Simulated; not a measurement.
# IrCa15S16, PBE: a self-consistent calculation at fixed positions

Program: an electronic-structure code (development build), plane waves with its own PAW datasets. The cell is a crystal's, with a point defect. It was generated, and needn't be a real material.

## Input

Lengths are in Å, energies in eV and positions fractional. Keys for the starting density, mixing and convergence are left out.

```yaml
crystal:
  lattice:
    - [-5.65389621, 5.65389621, 5.65389621]
    - [5.65389621, -5.65389621, 5.65389621]
    - [5.65389621, 5.65389621, -5.65389621]
  atoms:
    - { symbol: Ir, position: [0.0, 0.0, 0.0], spin: 4.0 }
    - { symbol: Ca, position: [0.0, 0.25, 0.75] }
    - { symbol: Ca, position: [0.0, 0.5, 0.5] }
    - { symbol: Ca, position: [0.0, 0.75, 0.25] }
    - { symbol: Ca, position: [0.25, 0.0, 0.75] }
    - { symbol: Ca, position: [0.25, 0.25, 0.5] }
    - { symbol: Ca, position: [0.25, 0.5, 0.25] }
    - { symbol: Ca, position: [0.25, 0.75, 0.0] }
    - { symbol: Ca, position: [0.5, 0.0, 0.5] }
    - { symbol: Ca, position: [0.5, 0.25, 0.25] }
    - { symbol: Ca, position: [0.5, 0.5, 0.0] }
    - { symbol: Ca, position: [0.5, 0.75, 0.75] }
    - { symbol: Ca, position: [0.75, 0.0, 0.25] }
    - { symbol: Ca, position: [0.75, 0.25, 0.0] }
    - { symbol: Ca, position: [0.75, 0.5, 0.75] }
    - { symbol: Ca, position: [0.75, 0.75, 0.5] }
    - { symbol: S, position: [0.5, 0.5, 0.5] }
    - { symbol: S, position: [0.5, 0.75, 0.25] }
    - { symbol: S, position: [0.5, 0.0, 0.0] }
    - { symbol: S, position: [0.5, 0.25, 0.75] }
    - { symbol: S, position: [0.75, 0.5, 0.25] }
    - { symbol: S, position: [0.75, 0.75, 0.0] }
    - { symbol: S, position: [0.75, 0.0, 0.75] }
    - { symbol: S, position: [0.75, 0.25, 0.5] }
    - { symbol: S, position: [0.0, 0.5, 0.0] }
    - { symbol: S, position: [0.0, 0.75, 0.75] }
    - { symbol: S, position: [0.0, 0.0, 0.5] }
    - { symbol: S, position: [0.0, 0.25, 0.25] }
    - { symbol: S, position: [0.25, 0.5, 0.75] }
    - { symbol: S, position: [0.25, 0.75, 0.5] }
    - { symbol: S, position: [0.25, 0.0, 0.25] }
    - { symbol: S, position: [0.25, 0.25, 0.0] }
kpoints:
  mp_grid: { grid: [3, 3, 3], shift: [0.0, 0.0, 0.0] }
magnetization:
  spin_polarized: true
scf:
  occupations: { method: fermi_dirac, width: 0.0179 }
hamiltonian:
  pseudopotentials: { kind: paw }
  xc: pbe
basis:
  ecutwfc: 420
total_charge: 1
```

## Result

- Free energy: -53690.6987 eV per cell, -1677.8343 eV per atom (its zero depends on the PAW datasets)
- Energy extrapolated to zero smearing: -53690.6987 eV per cell
- Valence electrons: 262
- k-points at the start of the run: 4
- Spin: collinear, with every site's spin moment under 0.01 μB

Electrons near each atom are the smooth valence density's integral over a sphere (radii in Å: Ir 1.40, Ca 1.40, S 1.32). The spheres may overlap, only waves up to 11 Å⁻¹ are summed, and the values aren't ionic charges.

| Atom | Electrons |
|---|---|
| Ir 1 | 15.29 |
| Ca 2 | 8.47 |
| Ca 3 | 8.46 |
| Ca 4 | 8.47 |
| Ca 5 | 8.47 |
| Ca 6 | 8.47 |
| Ca 7 | 8.47 |
| Ca 8 | 8.47 |
| Ca 9 | 8.46 |
| Ca 10 | 8.47 |
| Ca 11 | 8.46 |
| Ca 12 | 8.47 |
| Ca 13 | 8.47 |
| Ca 14 | 8.47 |
| Ca 15 | 8.47 |
| Ca 16 | 8.47 |
| S 17 | 5.41 |
| S 18 | 5.40 |
| S 19 | 5.41 |
| S 20 | 5.40 |
| S 21 | 5.40 |
| S 22 | 5.32 |
| S 23 | 5.32 |
| S 24 | 5.40 |
| S 25 | 5.41 |
| S 26 | 5.32 |
| S 27 | 5.41 |
| S 28 | 5.32 |
| S 29 | 5.40 |
| S 30 | 5.40 |
| S 31 | 5.32 |
| S 32 | 5.32 |

Long-wave Fourier components of the smooth valence density, as its integral over the cell times exp(-iG·r), in electrons:

| h k l | d, Å | Re | Im |
|---|---|---|---|
| 0 0 1 | 7.996 | 6.61 | 0.00 |
| 0 1 0 | 7.996 | 6.61 | 0.00 |
| 0 1 -1 | 7.996 | 6.61 | 0.00 |
| 1 0 0 | 7.996 | 6.61 | 0.00 |
| 1 0 -1 | 7.996 | 6.61 | 0.00 |
| 1 -1 0 | 7.996 | 6.61 | 0.00 |
| 1 1 -1 | 5.654 | 6.01 | 0.00 |
| 1 -1 1 | 5.654 | 6.01 | 0.00 |
| 1 -1 -1 | 5.654 | 6.01 | 0.00 |
| 0 1 1 | 4.616 | 6.00 | 0.00 |
| 0 1 -2 | 4.616 | 6.00 | 0.00 |
| 0 2 -1 | 4.616 | 6.00 | 0.00 |
| 1 0 1 | 4.616 | 6.00 | 0.00 |
| 1 0 -2 | 4.616 | 6.00 | 0.00 |

This state isn't known to be the ground state.
